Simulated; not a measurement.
# MnRh2Sn, PBEsol: a self-consistent calculation at fixed positions

Program: an electronic-structure code (development build), plane waves with its own PAW datasets. The cell matches entry 1522970 of the Crystallography Open Database, at 0.992 times its volume per atom.

## Input

Lengths are in Å, energies in eV and positions fractional. Keys for the starting density, mixing and convergence are left out.

```yaml
crystal:
  lattice:
    - [0.0, 3.11783694, 3.11783694]
    - [3.11783694, 0.0, 3.11783694]
    - [3.11783694, 3.11783694, 0.0]
  atoms:
    - { symbol: Mn, position: [0.0, 0.0, 0.0] }
    - { symbol: Rh, position: [0.25, 0.25, 0.25] }
    - { symbol: Rh, position: [0.75, 0.75, 0.75] }
    - { symbol: Sn, position: [0.5, 0.5, 0.5] }
kpoints:
  mp_grid: { grid: [5, 5, 5], shift: [0.0, 0.0, 0.0] }
magnetization:
  spin_polarized: false
scf:
  occupations: { method: fermi_dirac }
  lower_state_search: "off"
hamiltonian:
  pseudopotentials: { kind: paw }
  xc: pbesol
basis:
  ecutwfc: 420
```

## Result

- Free energy: -22495.7969 eV per cell, -5623.9492 eV per atom (its zero depends on the PAW datasets)
- Energy extrapolated to zero smearing: -22495.6085 eV per cell
- Valence electrons: 63
- k-points at the start of the run: 10
- Spin: not polarised

Electrons near each atom are the smooth valence density's integral over a sphere (radii in Å: Mn 1.40, Rh 1.40, Sn 1.40). The spheres may overlap, only waves up to 11 Å⁻¹ are summed, and the values aren't ionic charges.

| Atom | Electrons |
|---|---|
| Mn 1 | 14.47 |
| Rh 2 | 16.35 |
| Rh 3 | 16.35 |
| Sn 4 | 12.54 |

Long-wave Fourier components of the smooth valence density, as its integral over the cell times exp(-iG·r), in electrons:

| h k l | d, Å | Re | Im |
|---|---|---|---|
| 0 1 0 | 3.600 | 2.12 | 0.00 |
| 1 0 0 | 3.600 | 2.12 | 0.00 |
| 1 1 1 | 3.600 | 2.12 | 0.00 |
| 0 0 1 | 3.600 | 2.12 | 0.00 |
| 0 1 1 | 3.118 | -3.07 | 0.00 |
| 1 0 1 | 3.118 | -3.07 | 0.00 |
| 1 1 0 | 3.118 | -3.07 | 0.00 |
| 1 1 2 | 2.205 | 29.4 | 0.00 |
| 1 -1 0 | 2.205 | 29.4 | 0.00 |
| 0 1 -1 | 2.205 | 29.4 | 0.00 |
| 1 0 -1 | 2.205 | 29.4 | 0.00 |
| 1 2 1 | 2.205 | 29.4 | 0.00 |
| 2 1 1 | 2.205 | 29.4 | 0.00 |
| 1 -1 1 | 1.880 | 2.21 | 0.00 |

This state isn't known to be the ground state.
